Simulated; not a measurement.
# Ni3Te4, PBE: a self-consistent calculation at fixed positions

Program: an electronic-structure code (development build), plane waves with its own PAW datasets. The cell is a known structure type with other elements put in, at an estimated volume. It was generated, and needn't be a real material.

## Input

Lengths are in Å, energies in eV and positions fractional. Keys for the starting density, mixing and convergence are left out.

```yaml
crystal:
  lattice:
    - [0.0, 3.849866, 0.0]
    - [-3.091094, -1.924933, 5.642009]
    - [6.437637, -1.924933, 0.0]
  atoms:
    - { symbol: Ni, position: [0.0, 0.0, 0.0] }
    - { symbol: Ni, position: [0.0, 0.25, 0.75] }
    - { symbol: Ni, position: [0.0, 0.75, 0.25] }
    - { symbol: Te, position: [0.33333, 0.458, 0.20866] }
    - { symbol: Te, position: [0.66667, 0.542, 0.79134] }
    - { symbol: Te, position: [0.33333, 0.958, 0.70866] }
    - { symbol: Te, position: [0.66667, 0.042, 0.29134] }
kpoints:
  mp_grid: { grid: [5, 3, 3], shift: [0.0, 0.0, 0.5] }
magnetization:
  spin_polarized: false
scf:
  occupations: { method: fermi_dirac }
  lower_state_search: "off"
hamiltonian:
  pseudopotentials: { kind: paw }
  xc: pbe
basis:
  ecutwfc: 420
```

## Result

- Free energy: -45440.1925 eV per cell, -6491.4561 eV per atom (its zero depends on the PAW datasets)
- Energy extrapolated to zero smearing: -45440.1162 eV per cell
- Valence electrons: 118
- k-points at the start of the run: 23
- Spin: not polarised

Electrons near each atom are the smooth valence density's integral over a sphere (radii in Å: Ni 1.38, Te 1.40). The spheres may overlap, only waves up to 11 Å⁻¹ are summed, and the values aren't ionic charges.

| Atom | Electrons |
|---|---|
| Ni 1 | 17.83 |
| Ni 2 | 17.81 |
| Ni 3 | 17.81 |
| Te 4 | 14.16 |
| Te 5 | 14.16 |
| Te 6 | 14.24 |
| Te 7 | 14.24 |

Long-wave Fourier components of the smooth valence density, as its integral over the cell times exp(-iG·r), in electrons:

| h k l | d, Å | Re | Im |
|---|---|---|---|
| 0 0 1 | 5.646 | 16.5 | 0.00 |
| 0 1 0 | 5.642 | 16.4 | 0.00 |
| 0 1 -1 | 5.537 | -16.2 | 0.00 |
| 1 0 -1 | 3.636 | 14.7 | 0.00 |
| 1 -1 0 | 3.636 | 14.7 | 0.00 |
| 1 0 0 | 3.320 | 22.5 | 0.00 |
| 1 -1 -1 | 3.320 | 22.5 | 0.00 |
| 0 1 1 | 3.280 | 22.5 | 0.00 |
| 0 1 -2 | 3.218 | 14.0 | 0.00 |
| 0 2 -1 | 3.216 | 14.1 | 0.00 |
| 1 -1 1 | 2.848 | 17.6 | 0.00 |
| 1 0 -2 | 2.848 | 17.6 | 0.00 |
| 1 -2 0 | 2.847 | -44.2 | 0.00 |
| 1 1 -1 | 2.847 | -44.2 | 0.00 |

This state isn't known to be the ground state.
